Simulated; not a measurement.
# In, a composed functional: a self-consistent calculation at fixed positions

Program: an electronic-structure code (development build), plane waves with its own PAW datasets. The system is an isolated atom, molecule or cluster in a periodic box.

## Input

Lengths are in Å, energies in eV and positions fractional. Keys for the starting density, mixing and convergence are left out.

```yaml
crystal:
  lattice:
    - [10.17776, 0.0, 0.0]
    - [0.0, 11.996603, 0.0]
    - [0.0, 0.0, 11.594171]
  atoms:
    - { symbol: In, position: [0.965575, 0.420526, 0.550273] }
kpoints:
  mp_grid: { grid: [1, 1, 1], shift: [0.0, 0.0, 0.0] }
magnetization:
  spin_polarized: false
scf:
  occupations: { method: fermi_dirac }
  lower_state_search: "off"
hamiltonian:
  pseudopotentials: { kind: paw }
  xc: { exchange: r2scan, correlation: pbesol }
basis:
  ecutwfc: 500
```

## Result

- Free energy: -5617.8371 eV per cell, -5617.8371 eV per atom (its zero depends on the PAW datasets)
- Energy extrapolated to zero smearing: -5617.7020 eV per cell
- Valence electrons: 13
- k-points at the start of the run: 1
- Spin: not polarised

Electrons near each atom are the smooth valence density's integral over a sphere (radii in Å: In 1.40). The spheres may overlap, only waves up to 11 Å⁻¹ are summed, and the values aren't ionic charges.

| Atom | Electrons |
|---|---|
| In 1 | 11.22 |

Long-wave Fourier components of the smooth valence density, as its integral over the cell times exp(-iG·r), in electrons:

| h k l | d, Å | Re | Im |
|---|---|---|---|
| 0 1 0 | 11.997 | -10.9 | -5.95 |
| 0 0 1 | 11.594 | -11.8 | 3.85 |
| 1 0 0 | 10.178 | 11.9 | 2.62 |
| 0 1 1 | 8.337 | 11.7 | 2.17 |
| 0 1 -1 | 8.337 | 8.14 | 8.63 |
| 1 1 0 | 7.761 | -8.83 | -7.68 |
| 1 -1 0 | 7.761 | -11.2 | 3.27 |
| 1 0 1 | 7.649 | -11.6 | 1.16 |
| 1 0 -1 | 7.649 | -10.1 | -5.92 |
| 1 1 1 | 6.449 | 10.3 | 4.37 |
| 1 1 -1 | 6.449 | 5.76 | 9.62 |
| 1 -1 1 | 6.449 | 9.26 | -6.32 |
| 1 -1 -1 | 6.449 | 11.2 | 0.37 |
| 0 2 0 | 5.998 | 5.95 | 9.24 |

This state isn't known to be the ground state.
